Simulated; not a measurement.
# DyPtSn, a composed functional: a self-consistent calculation at fixed positions

Program: an electronic-structure code (development build), plane waves with its own PAW datasets. The cell is a known structure type with other elements put in, then strained and with its atoms displaced. It was generated, and needn't be a real material.

## Input

Lengths are in Å, energies in eV and positions fractional. Keys for the starting density, mixing and convergence are left out.

```yaml
crystal:
  lattice:
    - [-0.004207, 3.245701, 3.260174]
    - [3.258145, -0.014728, 3.270695]
    - [3.255758, 3.253835, -0.012341]
  atoms:
    - { symbol: Dy, position: [0.252374, 0.26478, 0.248377] }
    - { symbol: Pt, position: [0.993765, 0.005049, 0.996499] }
    - { symbol: Sn, position: [0.506913, 0.500425, 0.494878] }
kpoints:
  mp_grid: { grid: [5, 5, 5], shift: [0.5, 0.5, 0.5] }
magnetization:
  spin_polarized: false
scf:
  occupations: { method: fermi_dirac }
  lower_state_search: "off"
hamiltonian:
  pseudopotentials: { kind: paw }
  xc: { exchange: pbe, correlation: lda }
basis:
  ecutwfc: 420
```

## Result

- Free energy: -29374.2286 eV per cell, -9791.4095 eV per atom (its zero depends on the PAW datasets)
- Energy extrapolated to zero smearing: -29373.9104 eV per cell
- Valence electrons: 52
- k-points at the start of the run: 63
- Spin: not polarised

Electrons near each atom are the smooth valence density's integral over a sphere (radii in Å: Dy 1.40, Pt 1.40, Sn 1.40). The spheres may overlap, only waves up to 11 Å⁻¹ are summed, and the values aren't ionic charges.

| Atom | Electrons |
|---|---|
| Dy 1 | 18.25 |
| Pt 2 | 17.02 |
| Sn 3 | 12.42 |

Long-wave Fourier components of the smooth valence density, as its integral over the cell times exp(-iG·r), in electrons:

| h k l | d, Å | Re | Im |
|---|---|---|---|
| 0 1 0 | 3.778 | 1.98 | -14.9 |
| 0 0 1 | 3.774 | 3.49 | -14.6 |
| 1 0 0 | 3.762 | 3.12 | -13.7 |
| 1 1 1 | 3.755 | 4.75 | 15.0 |
| 1 1 0 | 3.272 | 7.11 | 1.15 |
| 0 1 1 | 3.259 | 7.05 | 1.27 |
| 1 0 1 | 3.257 | 6.98 | 0.69 |
| 0 1 -1 | 2.316 | 24.5 | -1.70 |
| 1 0 -1 | 2.310 | 24.4 | -0.59 |
| 1 2 1 | 2.308 | 24.3 | -2.05 |
| 1 -1 0 | 2.306 | 24.4 | 1.11 |
| 1 1 2 | 2.301 | 24.3 | -0.36 |
| 2 1 1 | 2.300 | 24.2 | -0.95 |
| 1 2 0 | 1.975 | 2.81 | 8.41 |

This state isn't known to be the ground state.
